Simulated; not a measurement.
# Sb4Pr2Pd2, PBE: a self-consistent calculation at fixed positions

Program: an electronic-structure code (development build), plane waves with its own PAW datasets. The cell is strained, with displaced atoms. It was generated, and needn't be a real material.

## Input

Lengths are in Å, energies in eV and positions fractional. Keys for the starting density, mixing and convergence are left out.

```yaml
crystal:
  lattice:
    - [4.506689, 0.081459, -0.047103]
    - [0.081459, 4.515226, 0.171831]
    - [-0.103324, 0.376923, 9.836822]
  atoms:
    - { symbol: Sb, position: [0.769455, 0.202258, 0.516011] }
    - { symbol: Sb, position: [0.253053, 0.746166, 0.510912] }
    - { symbol: Sb, position: [0.154841, 0.200741, 0.647626] }
    - { symbol: Sb, position: [0.786597, 0.69419, 0.357689] }
    - { symbol: Pr, position: [0.305167, 0.180256, 0.272269] }
    - { symbol: Pr, position: [0.668104, 0.745174, 0.729901] }
    - { symbol: Pd, position: [0.730448, 0.267213, 0.999653] }
    - { symbol: Pd, position: [0.275534, 0.747656, 0.026166] }
kpoints:
  mp_grid: { grid: [4, 4, 2], shift: [0.0, 0.0, 0.5] }
magnetization:
  spin_polarized: false
scf:
  occupations: { method: fermi_dirac }
  lower_state_search: "off"
hamiltonian:
  pseudopotentials: { kind: paw }
  xc: pbe
basis:
  ecutwfc: 420
```

## Result

- Free energy: -53743.7230 eV per cell, -6717.9654 eV per atom (its zero depends on the PAW datasets)
- Energy extrapolated to zero smearing: -53743.2915 eV per cell
- Valence electrons: 122
- k-points at the start of the run: 16
- Spin: not polarised

Electrons near each atom are the smooth valence density's integral over a sphere (radii in Å: Sb 1.40, Pr 1.40, Pd 1.40). The spheres may overlap, only waves up to 11 Å⁻¹ are summed, and the values aren't ionic charges.

| Atom | Electrons |
|---|---|
| Sb 1 | 13.96 |
| Sb 2 | 13.67 |
| Sb 3 | 13.86 |
| Sb 4 | 13.43 |
| Pr 5 | 10.47 |
| Pr 6 | 10.57 |
| Pd 7 | 16.95 |
| Pd 8 | 16.95 |

Long-wave Fourier components of the smooth valence density, as its integral over the cell times exp(-iG·r), in electrons:

| h k l | d, Å | Re | Im |
|---|---|---|---|
| 0 0 1 | 9.813 | -14.2 | -0.09 |
| 0 0 2 | 4.907 | 29.8 | -8.50 |
| 1 0 0 | 4.504 | -1.08 | 1.11 |
| 0 1 0 | 4.503 | 4.35 | 1.32 |
| 0 1 1 | 4.217 | -0.90 | 1.54 |
| 1 0 -1 | 4.129 | -8.12 | -3.01 |
| 1 0 1 | 4.058 | -10.6 | 1.57 |
| 0 1 -1 | 3.978 | -9.01 | -3.26 |
| 0 1 2 | 3.453 | -12.4 | -5.94 |
| 1 0 -2 | 3.357 | 17.7 | 3.58 |
| 1 0 2 | 3.280 | -16.2 | -1.21 |
| 0 0 3 | 3.271 | 27.6 | -1.95 |
| 1 1 0 | 3.245 | 16.6 | -12.3 |
| 0 1 -2 | 3.197 | 8.84 | 5.43 |

This state isn't known to be the ground state.
